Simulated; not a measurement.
# Li7F8, PBE: a self-consistent calculation at fixed positions

Program: an electronic-structure code (development build), plane waves with its own PAW datasets. The cell is a crystal's, with a point defect. It was generated, and needn't be a real material.

## Input

Lengths are in Å, energies in eV and positions fractional. Keys for the starting density, mixing and convergence are left out.

```yaml
crystal:
  lattice:
    - [0.0, 4.02996038, 4.02996038]
    - [4.02996038, 0.0, 4.02996038]
    - [4.02996038, 4.02996038, 0.0]
  atoms:
    - { symbol: Li, position: [0.0, 0.0, 0.5] }
    - { symbol: Li, position: [0.0, 0.5, 0.0] }
    - { symbol: Li, position: [0.0, 0.5, 0.5] }
    - { symbol: Li, position: [0.5, 0.0, 0.0] }
    - { symbol: Li, position: [0.5, 0.0, 0.5] }
    - { symbol: Li, position: [0.5, 0.5, 0.0] }
    - { symbol: Li, position: [0.5, 0.5, 0.5] }
    - { symbol: F, position: [0.25, 0.25, 0.25] }
    - { symbol: F, position: [0.259530512, 0.259530512, 0.740469488], spin: 0.1667 }
    - { symbol: F, position: [0.259530512, 0.740469488, 0.259530512], spin: 0.1667 }
    - { symbol: F, position: [0.259530512, 0.740469488, 0.740469488], spin: 0.1667 }
    - { symbol: F, position: [0.740469488, 0.259530512, 0.259530512], spin: 0.1667 }
    - { symbol: F, position: [0.740469488, 0.259530512, 0.740469488], spin: 0.1667 }
    - { symbol: F, position: [0.740469488, 0.740469488, 0.259530512], spin: 0.1667 }
    - { symbol: F, position: [0.75, 0.75, 0.75] }
kpoints:
  mp_grid: { grid: [4, 4, 4], shift: [0.0, 0.0, 0.0] }
magnetization:
  spin_polarized: true
scf:
  occupations: { method: fermi_dirac, width: 0.0212 }
hamiltonian:
  pseudopotentials: { kind: paw }
  xc: pbe
basis:
  ecutwfc: 420
```

## Result

- Free energy: -7918.0010 eV per cell, -527.8667 eV per atom (its zero depends on the PAW datasets)
- Energy extrapolated to zero smearing: -7917.9926 eV per cell
- Valence electrons: 77
- k-points at the start of the run: 8
- Spin: collinear
- Total spin moment of the cell: about 1.0 μB

Electrons near each atom are the smooth valence density's integral over a sphere (radii in Å: Li 1.40, F 0.96). The spheres may overlap, only waves up to 11 Å⁻¹ are summed, and the values aren't ionic charges. The spin moments are the program's own, from other spheres that don't overlap.

| Atom | Electrons | Spin moment, μB |
|---|---|---|
| Li 1 | 3.57 | 0.00 |
| Li 2 | 3.57 | 0.00 |
| Li 3 | 3.57 | 0.00 |
| Li 4 | 3.57 | 0.00 |
| Li 5 | 3.57 | 0.00 |
| Li 6 | 3.57 | 0.00 |
| Li 7 | 4.19 | 0.00 |
| F 8 | 6.75 | 0.04 |
| F 9 | 6.69 | 0.15 |
| F 10 | 6.69 | 0.15 |
| F 11 | 6.69 | 0.15 |
| F 12 | 6.69 | 0.15 |
| F 13 | 6.69 | 0.15 |
| F 14 | 6.69 | 0.15 |
| F 15 | 6.75 | 0.04 |

Long-wave Fourier components of the smooth valence density, as its integral over the cell times exp(-iG·r), in electrons:

| h k l | d, Å | Re | Im |
|---|---|---|---|
| 0 0 1 | 4.653 | -4.56 | 0.00 |
| 0 1 0 | 4.653 | -4.56 | 0.00 |
| 1 0 0 | 4.653 | -4.56 | 0.00 |
| 1 1 1 | 4.653 | -4.56 | 0.00 |
| 0 1 1 | 4.030 | -2.04 | 0.00 |
| 1 0 1 | 4.030 | -2.04 | 0.00 |
| 1 1 0 | 4.030 | -2.04 | 0.00 |
| 0 1 -1 | 2.850 | -1.58 | 0.00 |
| 1 0 -1 | 2.850 | -1.58 | 0.00 |
| 1 1 2 | 2.850 | -1.58 | 0.00 |
| 1 2 1 | 2.850 | -1.58 | 0.00 |
| 1 -1 0 | 2.850 | -1.58 | 0.00 |
| 2 1 1 | 2.850 | -1.58 | 0.00 |
| 0 1 2 | 2.430 | -1.09 | 0.00 |

This state isn't known to be the ground state.
